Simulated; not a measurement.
# CHf, r2SCAN: a self-consistent calculation at fixed positions

Program: an electronic-structure code (development build), plane waves with its own PAW datasets. The cell is strained, with displaced atoms. It was generated, and needn't be a real material.

## Input

Lengths are in Å, energies in eV and positions fractional. Keys for the starting density, mixing and convergence are left out.

```yaml
crystal:
  lattice:
    - [0.011232, 2.357785, 2.372188]
    - [2.371405, -8.6e-05, 2.383506]
    - [2.370816, 2.368514, 0.000503]
  atoms:
    - { symbol: C, position: [0.963334, 0.976305, 0.048138] }
    - { symbol: Hf, position: [0.449333, 0.46664, 0.512539] }
kpoints:
  mp_grid: { grid: [7, 7, 7], shift: [0.5, 0.5, 0.0] }
magnetization:
  spin_polarized: false
scf:
  occupations: { method: fermi_dirac }
  lower_state_search: "off"
hamiltonian:
  pseudopotentials: { kind: paw }
  xc: r2scan
basis:
  ecutwfc: 500
```

## Result

- Free energy: -15986.7604 eV per cell, -7993.3802 eV per atom (its zero depends on the PAW datasets)
- Energy extrapolated to zero smearing: -15986.7576 eV per cell
- Valence electrons: 30
- k-points at the start of the run: 172
- Spin: not polarised

Electrons near each atom are the smooth valence density's integral over a sphere (radii in Å: C 1.06, Hf 1.40). The spheres may overlap, only waves up to 11 Å⁻¹ are summed, and the values aren't ionic charges.

| Atom | Electrons |
|---|---|
| C 1 | 3.87 |
| Hf 2 | 24.12 |

Long-wave Fourier components of the smooth valence density, as its integral over the cell times exp(-iG·r), in electrons:

| h k l | d, Å | Re | Im |
|---|---|---|---|
| 0 1 0 | 2.740 | -13.8 | -3.07 |
| 1 1 1 | 2.740 | -12.5 | -6.94 |
| 0 0 1 | 2.739 | -14.2 | 0.61 |
| 1 0 0 | 2.722 | -13.3 | -4.59 |
| 1 1 0 | 2.378 | 14.2 | 7.97 |
| 0 1 1 | 2.365 | 16.1 | 1.59 |
| 1 0 1 | 2.363 | 15.8 | 3.27 |
| 1 2 1 | 1.681 | 8.24 | 6.01 |
| 0 1 -1 | 1.680 | 9.76 | 3.02 |
| 1 1 2 | 1.676 | 9.53 | 3.29 |
| 1 0 -1 | 1.673 | 9.32 | 4.01 |
| 2 1 1 | 1.672 | 7.47 | 6.79 |
| 1 -1 0 | 1.668 | 10.0 | 1.08 |
| 1 2 0 | 1.435 | -5.05 | -4.69 |

This state isn't known to be the ground state.
